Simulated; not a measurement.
# Te2Sb2Rb2, r2SCAN with spin-orbit coupling: a self-consistent calculation at fixed positions

Program: an electronic-structure code (development build), plane waves with its own PAW datasets. The cell is a known structure type with other elements put in, at an estimated volume. It was generated, and needn't be a real material.

## Input

Lengths are in Å, energies in eV and positions fractional. Keys for the starting density, mixing and convergence are left out.

```yaml
crystal:
  lattice:
    - [6.077547, 0.0, 0.0]
    - [0.0, 5.199088, 0.0]
    - [0.0, 0.0, 7.376807]
  atoms:
    - { symbol: Te, position: [0.25, 0.0, 0.2965] }
    - { symbol: Te, position: [0.75, 0.0, 0.7035] }
    - { symbol: Sb, position: [0.0, 0.0, 0.0] }
    - { symbol: Sb, position: [0.5, 0.0, 0.0] }
    - { symbol: Rb, position: [0.25, 0.5, 0.7073] }
    - { symbol: Rb, position: [0.75, 0.5, 0.2927] }
kpoints:
  mp_grid: { grid: [3, 4, 3], shift: [0.0, 0.5, 0.0] }
magnetization:
  noncollinear: true
  spin_orbit: true
scf:
  occupations: { method: gaussian, width: 0.056 }
hamiltonian:
  pseudopotentials: { kind: paw_fr }
  xc: r2scan
basis:
  ecutwfc: 500
```

## Result

- Free energy: -33492.0203 eV per cell, -5582.0034 eV per atom (its zero depends on the PAW datasets)
- Energy extrapolated to zero smearing: -33492.0151 eV per cell
- Valence electrons: 80
- k-points at the start of the run: 8
- Spin: spinor wavefunctions, with every site's spin moment under 0.01 μB

Electrons near each atom are the smooth valence density's integral over a sphere (radii in Å: Te 1.40, Sb 1.40, Rb 1.40). The spheres may overlap, only waves up to 11 Å⁻¹ are summed, and the values aren't ionic charges.

| Atom | Electrons |
|---|---|
| Te 1 | 14.26 |
| Te 2 | 14.26 |
| Sb 3 | 13.20 |
| Sb 4 | 13.20 |
| Rb 5 | 7.47 |
| Rb 6 | 7.47 |

Long-wave Fourier components of the smooth valence density, as its integral over the cell times exp(-iG·r), in electrons:

| h k l | d, Å | Re | Im |
|---|---|---|---|
| 0 0 1 | 7.377 | 14.6 | 0.00 |
| 0 1 0 | 5.199 | 37.6 | 0.00 |
| 1 0 1 | 4.691 | -12.1 | 0.00 |
| 1 0 -1 | 4.691 | 12.1 | 0.00 |
| 0 1 1 | 4.250 | 18.4 | 0.00 |
| 0 1 -1 | 4.250 | 18.4 | 0.00 |
| 0 0 2 | 3.688 | -6.61 | 0.00 |
| 1 1 1 | 3.483 | -29.7 | 0.00 |
| 1 1 -1 | 3.483 | 29.7 | 0.00 |
| 1 -1 1 | 3.483 | -29.7 | 0.00 |
| 1 -1 -1 | 3.483 | 29.7 | 0.00 |
| 1 0 2 | 3.153 | 6.44 | 0.00 |
| 1 0 -2 | 3.153 | -6.44 | 0.00 |
| 2 0 0 | 3.039 | -9.54 | 0.00 |

This state isn't known to be the ground state.
